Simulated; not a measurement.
# Tl2F6NaSe, r2SCAN: a self-consistent calculation at fixed positions

Program: an electronic-structure code (development build), plane waves with its own PAW datasets. The cell is a known structure type with other elements put in, then strained and with its atoms displaced. It was generated, and needn't be a real material.

## Input

Lengths are in Å, energies in eV and positions fractional. Keys for the starting density, mixing and convergence are left out.

```yaml
crystal:
  lattice:
    - [0.03093, 4.677135, 4.504026]
    - [4.515951, 0.076726, 4.45823]
    - [4.566262, 4.681651, 0.026414]
  atoms:
    - { symbol: Tl, position: [0.211371, 0.259976, 0.202488] }
    - { symbol: Tl, position: [0.729509, 0.781929, 0.751532] }
    - { symbol: F, position: [0.75973, 0.223655, 0.212762] }
    - { symbol: F, position: [0.243579, 0.705355, 0.245422] }
    - { symbol: F, position: [0.272674, 0.723781, 0.780086] }
    - { symbol: F, position: [0.787075, 0.193832, 0.761298] }
    - { symbol: F, position: [0.208103, 0.202293, 0.797976] }
    - { symbol: F, position: [0.74546, 0.741575, 0.253406] }
    - { symbol: Na, position: [0.532649, 0.446583, 0.50123] }
    - { symbol: Se, position: [0.995477, 0.004104, 0.002908] }
kpoints:
  mp_grid: { grid: [4, 4, 4], shift: [0.5, 0.5, 0.5] }
magnetization:
  spin_polarized: false
scf:
  occupations: { method: fermi_dirac }
  lower_state_search: "off"
hamiltonian:
  pseudopotentials: { kind: paw }
  xc: r2scan
basis:
  ecutwfc: 500
```

## Result

- Free energy: -34742.2992 eV per cell, -3474.2299 eV per atom (its zero depends on the PAW datasets)
- Energy extrapolated to zero smearing: -34742.2314 eV per cell
- Valence electrons: 93
- k-points at the start of the run: 32
- Spin: not polarised

Electrons near each atom are the smooth valence density's integral over a sphere (radii in Å: Tl 1.40, F 0.96, Na 1.40, Se 1.40). The spheres may overlap, only waves up to 11 Å⁻¹ are summed, and the values aren't ionic charges.

| Atom | Electrons |
|---|---|
| Tl 1 | 11.08 |
| Tl 2 | 11.06 |
| F 3 | 6.69 |
| F 4 | 6.65 |
| F 5 | 6.64 |
| F 6 | 6.68 |
| F 7 | 6.72 |
| F 8 | 6.65 |
| Na 9 | 8.26 |
| Se 10 | 14.99 |

Long-wave Fourier components of the smooth valence density, as its integral over the cell times exp(-iG·r), in electrons:

| h k l | d, Å | Re | Im |
|---|---|---|---|
| 1 1 1 | 5.296 | 6.68 | -1.16 |
| 0 0 1 | 5.256 | 13.9 | -0.13 |
| 1 0 0 | 5.250 | 9.68 | 2.27 |
| 0 1 0 | 5.180 | 9.40 | -2.31 |
| 1 0 1 | 4.640 | 15.1 | -7.28 |
| 0 1 1 | 4.525 | 14.3 | 3.23 |
| 1 1 0 | 4.468 | 15.1 | -0.30 |
| 1 1 2 | 3.269 | 20.8 | 1.90 |
| 2 1 1 | 3.244 | 20.3 | 0.16 |
| 1 -1 0 | 3.211 | 21.0 | 8.84 |
| 0 1 -1 | 3.193 | 21.4 | -7.54 |
| 1 0 -1 | 3.186 | 22.1 | -2.99 |
| 1 2 1 | 3.172 | 19.6 | 2.77 |
| 2 1 2 | 2.807 | 11.3 | 3.57 |

This state isn't known to be the ground state.
